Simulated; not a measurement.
# Al4P4Re, r2SCAN: a self-consistent calculation at fixed positions

Program: an electronic-structure code (development build), plane waves with its own PAW datasets. The cell is a crystal's, with a point defect. It was generated, and needn't be a real material.

## Input

Lengths are in Å, energies in eV and positions fractional. Keys for the starting density, mixing and convergence are left out.

```yaml
crystal:
  lattice:
    - [-2.845992, 2.859387, 5.811295]
    - [2.855758, -2.899029, 5.835999]
    - [2.851262, 2.879595, -0.007469]
  atoms:
    - { symbol: Al, position: [0.001326, 0.00514, 0.971414] }
    - { symbol: Al, position: [0.991422, 0.504053, 0.49678] }
    - { symbol: Al, position: [0.51282, 0.001447, 0.475229] }
    - { symbol: Al, position: [0.50608, 0.50713, 0.968249] }
    - { symbol: P, position: [0.108964, 0.142776, 0.487828] }
    - { symbol: P, position: [0.128705, 0.62061, 0.971631] }
    - { symbol: P, position: [0.625315, 0.132268, 0.012867] }
    - { symbol: P, position: [0.635452, 0.621987, 0.486091] }
    - { symbol: Re, position: [0.226886, 0.274316, 0.057896] }
kpoints:
  mp_grid: { grid: [3, 3, 5], shift: [0.5, 0.5, 0.0] }
magnetization:
  spin_polarized: false
scf:
  occupations: { method: fermi_dirac }
  lower_state_search: "off"
hamiltonian:
  pseudopotentials: { kind: paw }
  xc: r2scan
basis:
  ecutwfc: 500
```

## Result

- Free energy: -16080.0353 eV per cell, -1786.6706 eV per atom (its zero depends on the PAW datasets)
- Energy extrapolated to zero smearing: -16079.9676 eV per cell
- Valence electrons: 47
- k-points at the start of the run: 23
- Spin: not polarised

Electrons near each atom are the smooth valence density's integral over a sphere (radii in Å: Al 1.40, P 1.39, Re 1.40). The spheres may overlap, only waves up to 11 Å⁻¹ are summed, and the values aren't ionic charges.

| Atom | Electrons |
|---|---|
| Al 1 | 1.97 |
| Al 2 | 2.30 |
| Al 3 | 2.00 |
| Al 4 | 2.00 |
| P 5 | 4.90 |
| P 6 | 4.77 |
| P 7 | 4.64 |
| P 8 | 4.59 |
| Re 9 | 13.88 |

Long-wave Fourier components of the smooth valence density, as its integral over the cell times exp(-iG·r), in electrons:

| h k l | d, Å | Re | Im |
|---|---|---|---|
| 0 1 0 | 6.671 | -2.65 | -13.5 |
| 1 0 0 | 6.633 | 2.36 | -12.2 |
| 1 1 0 | 5.824 | -12.7 | -0.03 |
| 0 0 1 | 4.052 | 9.82 | -3.82 |
| 1 -1 0 | 4.052 | 10.0 | 3.64 |
| 1 2 0 | 3.510 | 1.62 | 9.67 |
| 2 1 0 | 3.493 | -1.10 | 9.05 |
| 0 1 -1 | 3.479 | 2.73 | -8.79 |
| 1 0 1 | 3.467 | -1.91 | -9.13 |
| 1 0 -1 | 3.449 | 3.85 | -9.12 |
| 0 1 1 | 3.448 | -4.97 | -8.67 |
| 0 2 0 | 3.335 | -6.63 | -6.19 |
| 1 1 -1 | 3.332 | -5.24 | 4.93 |
| 1 1 1 | 3.321 | -6.24 | 12.3 |

This state isn't known to be the ground state.
